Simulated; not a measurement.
# B4Ru2Dy4, a composed functional: a self-consistent calculation at fixed positions

Program: an electronic-structure code (development build), plane waves with its own PAW datasets. The cell is a known structure type with other elements put in, then strained and with its atoms displaced. It was generated, and needn't be a real material.

## Input

Lengths are in Å, energies in eV and positions fractional. Keys for the starting density, mixing and convergence are left out.

```yaml
crystal:
  lattice:
    - [0.023627, 3.951762, -0.010644]
    - [5.020218, -1.946176, 0.005745]
    - [-0.36377, 1.996142, -8.51884]
  atoms:
    - { symbol: B, position: [0.3568, 0.281773, 0.55607] }
    - { symbol: B, position: [0.580536, 0.706556, 0.416411] }
    - { symbol: Ru, position: [0.23471, 0.901308, 0.37126] }
    - { symbol: Ru, position: [0.664979, 0.049941, 0.622151] }
    - { symbol: B, position: [0.469895, 0.832976, 0.889274] }
    - { symbol: B, position: [0.558529, 0.141583, 0.12327] }
    - { symbol: Dy, position: [0.163139, 0.264894, 0.918637] }
    - { symbol: Dy, position: [0.821941, 0.702672, 0.106581] }
    - { symbol: Dy, position: [0.973974, 0.659058, 0.69662] }
    - { symbol: Dy, position: [0.026492, 0.306248, 0.321203] }
kpoints:
  mp_grid: { grid: [5, 4, 2], shift: [0.5, 0.5, 0.0] }
magnetization:
  spin_polarized: false
scf:
  occupations: { method: fermi_dirac }
  lower_state_search: standard
hamiltonian:
  pseudopotentials: { kind: paw }
  xc: { exchange: r2scan, correlation: pbesol }
basis:
  ecutwfc: 500
```

## Result

- Free energy: -54925.3761 eV per cell, -5492.5376 eV per atom (its zero depends on the PAW datasets)
- Energy extrapolated to zero smearing: -54924.8512 eV per cell
- Valence electrons: 124
- k-points at the start of the run: 20
- Spin: not polarised

Electrons near each atom are the smooth valence density's integral over a sphere (radii in Å: B 1.15, Ru 1.40, Dy 1.40). The spheres may overlap, only waves up to 11 Å⁻¹ are summed, and the values aren't ionic charges.

| Atom | Electrons |
|---|---|
| B 1 | 2.54 |
| B 2 | 2.69 |
| Ru 3 | 15.30 |
| Ru 4 | 15.16 |
| B 5 | 2.52 |
| B 6 | 2.57 |
| Dy 7 | 17.86 |
| Dy 8 | 17.89 |
| Dy 9 | 17.90 |
| Dy 10 | 17.97 |

Long-wave Fourier components of the smooth valence density, as its integral over the cell times exp(-iG·r), in electrons:

| h k l | d, Å | Re | Im |
|---|---|---|---|
| 0 0 1 | 8.513 | -5.30 | -2.70 |
| 0 1 0 | 5.027 | 4.08 | 1.55 |
| 0 1 -1 | 4.415 | -11.1 | -1.46 |
| 0 0 2 | 4.257 | -7.37 | 1.01 |
| 0 1 1 | 4.247 | -13.8 | -1.79 |
| 1 0 0 | 3.617 | 30.7 | -1.12 |
| 1 0 1 | 3.601 | 0.18 | -2.72 |
| 1 -1 1 | 3.596 | 28.3 | -5.81 |
| 1 -1 0 | 3.565 | -0.50 | -1.59 |
| 0 1 -2 | 3.322 | -19.6 | -7.45 |
| 0 1 2 | 3.180 | 32.4 | -3.74 |
| 1 0 -1 | 3.111 | 6.56 | 4.64 |
| 1 -1 2 | 3.107 | -6.05 | 8.11 |
| 1 0 2 | 3.080 | 26.7 | 4.51 |

This state isn't known to be the ground state.
